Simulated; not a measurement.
# P8C2, r2SCAN: a self-consistent calculation at fixed positions

Program: an electronic-structure code (development build), plane waves with its own PAW datasets. The cell is disordered. It was generated, and needn't be a real material.

## Input

Lengths are in Å, energies in eV and positions fractional. Keys for the starting density, mixing and convergence are left out.

```yaml
crystal:
  lattice:
    - [6.962059, 1.159694, 0.878058]
    - [-0.085485, 5.799784, -0.538617]
    - [-0.114868, 0.14453, 5.49059]
  atoms:
    - { symbol: P, position: [0.283164, 0.584328, 0.024794] }
    - { symbol: P, position: [0.91406, 0.499287, 0.920736] }
    - { symbol: P, position: [0.444517, 0.126274, 0.133692] }
    - { symbol: P, position: [0.98857, 0.545961, 0.417932] }
    - { symbol: C, position: [0.590465, 0.647759, 0.756804] }
    - { symbol: C, position: [0.782614, 0.974281, 0.864444] }
    - { symbol: P, position: [0.350399, 0.013869, 0.64124] }
    - { symbol: P, position: [0.067214, 0.005449, 0.280839] }
    - { symbol: P, position: [0.600848, 0.680194, 0.284104] }
    - { symbol: P, position: [0.694478, 0.23509, 0.495941] }
kpoints:
  mp_grid: { grid: [3, 3, 4], shift: [0.5, 0.0, 0.5] }
magnetization:
  spin_polarized: false
scf:
  occupations: { method: fermi_dirac }
  lower_state_search: "off"
hamiltonian:
  pseudopotentials: { kind: paw }
  xc: r2scan
basis:
  ecutwfc: 500
```

## Result

- Free energy: -6554.7184 eV per cell, -655.4718 eV per atom (its zero depends on the PAW datasets)
- Energy extrapolated to zero smearing: -6554.6059 eV per cell
- Valence electrons: 48
- k-points at the start of the run: 18
- Spin: not polarised

Electrons near each atom are the smooth valence density's integral over a sphere (radii in Å: P 1.39, C 1.06). The spheres may overlap, only waves up to 11 Å⁻¹ are summed, and the values aren't ionic charges.

| Atom | Electrons |
|---|---|
| P 1 | 3.88 |
| P 2 | 3.86 |
| P 3 | 3.87 |
| P 4 | 3.89 |
| C 5 | 3.02 |
| C 6 | 2.92 |
| P 7 | 3.82 |
| P 8 | 3.82 |
| P 9 | 3.87 |
| P 10 | 3.84 |

Long-wave Fourier components of the smooth valence density, as its integral over the cell times exp(-iG·r), in electrons:

| h k l | d, Å | Re | Im |
|---|---|---|---|
| 1 0 0 | 6.997 | -2.74 | 3.69 |
| 0 1 0 | 5.752 | -0.38 | 2.74 |
| 0 0 1 | 5.444 | 1.00 | -1.75 |
| 1 1 0 | 4.797 | -3.17 | -2.78 |
| 1 0 1 | 4.564 | -3.68 | -3.72 |
| 1 -1 0 | 4.158 | -2.41 | -1.41 |
| 0 1 -1 | 4.126 | -0.64 | 2.25 |
| 1 0 -1 | 4.071 | 2.70 | 0.15 |
| 0 1 1 | 3.801 | -2.49 | 1.86 |
| 1 1 1 | 3.621 | -0.32 | 2.21 |
| 1 1 -1 | 3.577 | -1.57 | 4.26 |
| 1 -1 1 | 3.531 | -0.45 | 2.96 |
| 2 0 0 | 3.498 | 1.44 | 0.23 |
| 2 1 0 | 3.202 | -0.05 | 2.46 |

This state isn't known to be the ground state.
